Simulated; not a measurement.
# CaF6Ti, r2SCAN +U: a self-consistent calculation at fixed positions

Program: an electronic-structure code (development build), plane waves with its own PAW datasets. The cell is strained, with displaced atoms. It was generated, and needn't be a real material.

## Input

Lengths are in Å, energies in eV and positions fractional. Keys for the starting density, mixing and convergence are left out.

```yaml
crystal:
  lattice:
    - [2.94777, 1.700306, 4.813635]
    - [-2.950974, 1.703304, 4.814536]
    - [-2.946775, -5.109097, 0.002279]
  atoms:
    - { symbol: Ca, position: [0.00778, 0.493348, 0.505488] }
    - { symbol: F, position: [0.465995, 0.723214, 0.231124] }
    - { symbol: F, position: [0.950017, 0.231558, 0.715054] }
    - { symbol: F, position: [0.958527, 0.231245, 0.235358] }
    - { symbol: F, position: [0.534202, 0.279314, 0.766112] }
    - { symbol: F, position: [0.041628, 0.767344, 0.767829] }
    - { symbol: F, position: [0.035766, 0.77061, 0.274987] }
    - { symbol: Ti, position: [0.010209, 0.995935, 0.006127] }
kpoints:
  mp_grid: { grid: [4, 4, 4], shift: [0.0, 0.5, 0.5] }
magnetization:
  spin_polarized: false
scf:
  occupations: { method: fermi_dirac }
hamiltonian:
  pseudopotentials: { kind: paw }
  xc: r2scan
  hubbard:
    projectors: all-electron-ortho-atomic
    sites: [{ species: Ti, l: d, u_eff: 1.36 }]
basis:
  ecutwfc: 500
```

## Result

- Free energy: -9196.1263 eV per cell, -1149.5158 eV per atom (its zero depends on the PAW datasets)
- Energy extrapolated to zero smearing: -9196.1263 eV per cell
- Valence electrons: 64
- k-points at the start of the run: 32
- Spin: not polarised

Electrons near each atom are the smooth valence density's integral over a sphere (radii in Å: Ca 1.40, F 0.96, Ti 1.40). The spheres may overlap, only waves up to 11 Å⁻¹ are summed, and the values aren't ionic charges.

| Atom | Electrons |
|---|---|
| Ca 1 | 8.55 |
| F 2 | 6.74 |
| F 3 | 6.73 |
| F 4 | 6.74 |
| F 5 | 6.73 |
| F 6 | 6.74 |
| F 7 | 6.73 |
| Ti 8 | 11.33 |

Eigenvalues of the Hubbard occupation matrices (for one spin):

- Ti 8 3d: 0.14 0.14 0.15 0.25 0.25

Long-wave Fourier components of the smooth valence density, as its integral over the cell times exp(-iG·r), in electrons:

| h k l | d, Å | Re | Im |
|---|---|---|---|
| 0 0 1 | 4.819 | 1.90 | -0.13 |
| 0 1 0 | 4.818 | 2.38 | -0.09 |
| 1 1 0 | 4.815 | 16.4 | -0.10 |
| 1 0 -1 | 4.814 | 1.94 | -0.12 |
| 1 0 0 | 4.172 | 27.3 | -0.33 |
| 0 1 1 | 4.171 | 27.1 | 0.31 |
| 1 1 -1 | 4.170 | 27.2 | 0.07 |
| 0 1 -1 | 2.952 | 1.45 | 1.64 |
| 1 1 1 | 2.950 | 2.25 | -0.07 |
| 1 -1 -1 | 2.949 | 1.44 | -0.50 |
| 1 2 0 | 2.949 | 2.50 | -0.43 |
| 1 0 -2 | 2.949 | 1.50 | -0.01 |
| 2 1 -1 | 2.947 | 2.51 | -0.76 |
| 1 0 1 | 2.517 | -2.77 | -0.62 |

This state isn't known to be the ground state.
